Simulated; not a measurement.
# HfLi2F6, B3LYP: a self-consistent calculation at fixed positions

Program: an electronic-structure code (development build), plane waves with its own PAW datasets. The cell is strained, with displaced atoms. It was generated, and needn't be a real material.

## Input

Lengths are in Å, energies in eV and positions fractional. Keys for the starting density, mixing and convergence are left out.

```yaml
crystal:
  lattice:
    - [2.482148, 4.225856, 0.079797]
    - [-2.35697, 4.153584, 0.114075]
    - [-0.032006, 0.10451, 4.632082]
  atoms:
    - { symbol: Hf, position: [0.009079, 0.990483, 0.998657] }
    - { symbol: Li, position: [0.321171, 0.341463, 0.499832] }
    - { symbol: Li, position: [0.682006, 0.656472, 0.515938] }
    - { symbol: F, position: [0.997094, 0.327774, 0.242331] }
    - { symbol: F, position: [0.683191, 0.998338, 0.267388] }
    - { symbol: F, position: [0.339291, 0.676617, 0.258717] }
    - { symbol: F, position: [0.672852, 0.334483, 0.730464] }
    - { symbol: F, position: [0.315686, 0.000812, 0.734145] }
    - { symbol: F, position: [0.987464, 0.680604, 0.737442] }
kpoints:
  mp_grid: { grid: [3, 3, 2], shift: [0, 0, 0] }
magnetization:
  spin_polarized: false
scf:
  occupations: { method: gaussian, width: 0.0208 }
hamiltonian:
  pseudopotentials: { kind: paw }
  xc: b3lyp
basis:
  ecutwfc: 420
```

## Result

The hybrid ran on the mesh above. Its free energy and density were then corrected to a 4×4×4 mesh, by adding the change that a BLYP run showed between the two meshes.

- Free energy: -21025.1618 eV per cell, -2336.1291 eV per atom (its zero depends on the PAW datasets)
- Valence electrons: 74
- k-points at the start of the run: 10
- Spin: not polarised

Electrons near each atom are the smooth valence density's integral over a sphere (radii in Å: Hf 1.40, Li 1.40, F 0.96). The spheres may overlap, only waves up to 11 Å⁻¹ are summed, and the values aren't ionic charges.

| Atom | Electrons |
|---|---|
| Hf 1 | 24.59 |
| Li 2 | 3.67 |
| Li 3 | 4.06 |
| F 4 | 6.81 |
| F 5 | 6.82 |
| F 6 | 6.82 |
| F 7 | 6.81 |
| F 8 | 6.84 |
| F 9 | 6.81 |

Long-wave Fourier components of the smooth valence density, as its integral over the cell times exp(-iG·r), in electrons:

| h k l | d, Å | Re | Im |
|---|---|---|---|
| 0 0 1 | 4.628 | 13.9 | 0.35 |
| 1 0 0 | 4.244 | 19.8 | -0.27 |
| 1 1 0 | 4.185 | 19.5 | -1.02 |
| 0 1 0 | 4.134 | 18.8 | 1.56 |
| 1 1 1 | 3.178 | 19.6 | -0.70 |
| 1 0 1 | 3.144 | 20.1 | -0.99 |
| 0 1 1 | 3.139 | 18.9 | 0.72 |
| 1 0 -1 | 3.112 | 20.0 | -1.92 |
| 1 1 -1 | 3.035 | 18.7 | -0.48 |
| 0 1 -1 | 3.030 | 19.0 | 0.77 |
| 2 1 0 | 2.449 | 1.91 | -0.70 |
| 1 -1 0 | 2.418 | 5.15 | -2.09 |
| 1 2 0 | 2.386 | 4.16 | 1.37 |
| 0 0 2 | 2.314 | -10.0 | -1.81 |

This state isn't known to be the ground state.
